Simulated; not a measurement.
# SI2, PBE: a self-consistent calculation at fixed positions

Program: an electronic-structure code (development build), plane waves with its own PAW datasets. The cell is a known structure type with other elements put in, at an estimated volume. It was generated, and needn't be a real material.

## Input

Lengths are in Å, energies in eV and positions fractional. Keys for the starting density, mixing and convergence are left out.

```yaml
crystal:
  lattice:
    - [0.0, 3.964996, 3.964996]
    - [3.964996, 0.0, 3.964996]
    - [3.964996, 3.964996, 0.0]
  atoms:
    - { symbol: S, position: [0.0, 0.0, 0.0] }
    - { symbol: I, position: [0.25, 0.25, 0.25] }
    - { symbol: I, position: [0.75, 0.75, 0.75] }
kpoints:
  mp_grid: { grid: [4, 4, 4], shift: [0.0, 0.0, 0.0] }
magnetization:
  spin_polarized: false
scf:
  occupations: { method: fermi_dirac }
  lower_state_search: "off"
hamiltonian:
  pseudopotentials: { kind: paw }
  xc: pbe
basis:
  ecutwfc: 420
```

## Result

- Free energy: -15924.9091 eV per cell, -5308.3030 eV per atom (its zero depends on the PAW datasets)
- Energy extrapolated to zero smearing: -15924.7814 eV per cell
- Valence electrons: 40
- k-points at the start of the run: 8
- Spin: not polarised

Electrons near each atom are the smooth valence density's integral over a sphere (radii in Å: S 1.32, I 1.40). The spheres may overlap, only waves up to 11 Å⁻¹ are summed, and the values aren't ionic charges.

| Atom | Electrons |
|---|---|
| S 1 | 4.73 |
| I 2 | 14.87 |
| I 3 | 14.87 |

Long-wave Fourier components of the smooth valence density, as its integral over the cell times exp(-iG·r), in electrons:

| h k l | d, Å | Re | Im |
|---|---|---|---|
| 0 1 0 | 4.578 | 4.11 | 0.00 |
| 1 0 0 | 4.578 | 4.11 | 0.00 |
| 1 1 1 | 4.578 | 4.11 | 0.00 |
| 0 0 1 | 4.578 | 4.11 | 0.00 |
| 0 1 1 | 3.965 | -20.9 | 0.00 |
| 1 0 1 | 3.965 | -20.9 | 0.00 |
| 1 1 0 | 3.965 | -20.9 | 0.00 |
| 1 1 2 | 2.804 | 21.1 | 0.00 |
| 1 2 1 | 2.804 | 21.1 | 0.00 |
| 1 -1 0 | 2.804 | 21.1 | 0.00 |
| 2 1 1 | 2.804 | 21.1 | 0.00 |
| 0 1 -1 | 2.804 | 21.1 | 0.00 |
| 1 0 -1 | 2.804 | 21.1 | 0.00 |
| 0 1 2 | 2.391 | 1.44 | 0.00 |

This state isn't known to be the ground state.
